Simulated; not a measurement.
# Pd12Hf4, r2SCAN: a self-consistent calculation at fixed positions

Program: an electronic-structure code (development build), plane waves with its own PAW datasets. The cell is a known structure type with other elements put in, at an estimated volume. It was generated, and needn't be a real material.

## Input

Lengths are in Å, energies in eV and positions fractional. Keys for the starting density, mixing and convergence are left out.

```yaml
crystal:
  lattice:
    - [5.529101, 0.0, 0.0]
    - [-2.764551, 4.788343, 0.0]
    - [0.0, 0.0, 9.033351]
  atoms:
    - { symbol: Pd, position: [0.5, 0.0, 0.0] }
    - { symbol: Pd, position: [0.5, 0.5, 0.5] }
    - { symbol: Pd, position: [0.0, 0.5, 0.0] }
    - { symbol: Pd, position: [0.5, 0.0, 0.5] }
    - { symbol: Pd, position: [0.5, 0.5, 0.0] }
    - { symbol: Pd, position: [0.0, 0.5, 0.5] }
    - { symbol: Hf, position: [0.3333, 0.6667, 0.25] }
    - { symbol: Hf, position: [0.6666, 0.3333, 0.75] }
    - { symbol: Hf, position: [0.0, 0.0, 0.0] }
    - { symbol: Hf, position: [0.0, 0.0, 0.5] }
    - { symbol: Pd, position: [0.833, 0.666, 0.25] }
    - { symbol: Pd, position: [0.167, 0.833, 0.75] }
    - { symbol: Pd, position: [0.334, 0.167, 0.25] }
    - { symbol: Pd, position: [0.167, 0.334, 0.75] }
    - { symbol: Pd, position: [0.833, 0.167, 0.25] }
    - { symbol: Pd, position: [0.666, 0.833, 0.75] }
kpoints:
  mp_grid: { grid: [4, 4, 2], shift: [0.0, 0.0, 0.5] }
magnetization:
  spin_polarized: false
scf:
  occupations: { method: fermi_dirac }
  lower_state_search: "off"
hamiltonian:
  pseudopotentials: { kind: paw }
  xc: r2scan
basis:
  ecutwfc: 500
```

## Result

- Free energy: -146774.9325 eV per cell, -9173.4333 eV per atom (its zero depends on the PAW datasets)
- Energy extrapolated to zero smearing: -146774.8984 eV per cell
- Valence electrons: 320
- k-points at the start of the run: 7
- Spin: not polarised

Electrons near each atom are the smooth valence density's integral over a sphere (radii in Å: Pd 1.40, Hf 1.40). The spheres may overlap, only waves up to 11 Å⁻¹ are summed, and the values aren't ionic charges.

| Atom | Electrons |
|---|---|
| Pd 1 | 17.61 |
| Pd 2 | 17.61 |
| Pd 3 | 17.61 |
| Pd 4 | 17.61 |
| Pd 5 | 17.61 |
| Pd 6 | 17.61 |
| Hf 7 | 24.09 |
| Hf 8 | 24.09 |
| Hf 9 | 24.09 |
| Hf 10 | 24.09 |
| Pd 11 | 17.61 |
| Pd 12 | 17.61 |
| Pd 13 | 17.61 |
| Pd 14 | 17.61 |
| Pd 15 | 17.61 |
| Pd 16 | 17.61 |

Long-wave Fourier components of the smooth valence density, as its integral over the cell times exp(-iG·r), in electrons:

| h k l | d, Å | Re | Im |
|---|---|---|---|
| 0 1 0 | 4.788 | 6.52 | 0.00 |
| 1 0 0 | 4.788 | 6.50 | -0.01 |
| 1 -1 0 | 4.788 | 6.50 | -0.01 |
| 0 1 1 | 4.231 | 11.0 | 0.00 |
| 0 1 -1 | 4.231 | -11.0 | 0.00 |
| 1 0 1 | 4.231 | -11.0 | -0.01 |
| 1 0 -1 | 4.231 | 11.0 | 0.01 |
| 1 -1 1 | 4.231 | 11.0 | 0.01 |
| 1 -1 -1 | 4.231 | -11.0 | -0.01 |
| 0 1 2 | 3.286 | 17.7 | 0.00 |
| 0 1 -2 | 3.286 | 17.7 | 0.00 |
| 1 0 2 | 3.286 | 17.7 | 0.01 |
| 1 0 -2 | 3.286 | 17.7 | 0.01 |
| 1 -1 2 | 3.286 | 17.7 | 0.01 |

This state isn't known to be the ground state.
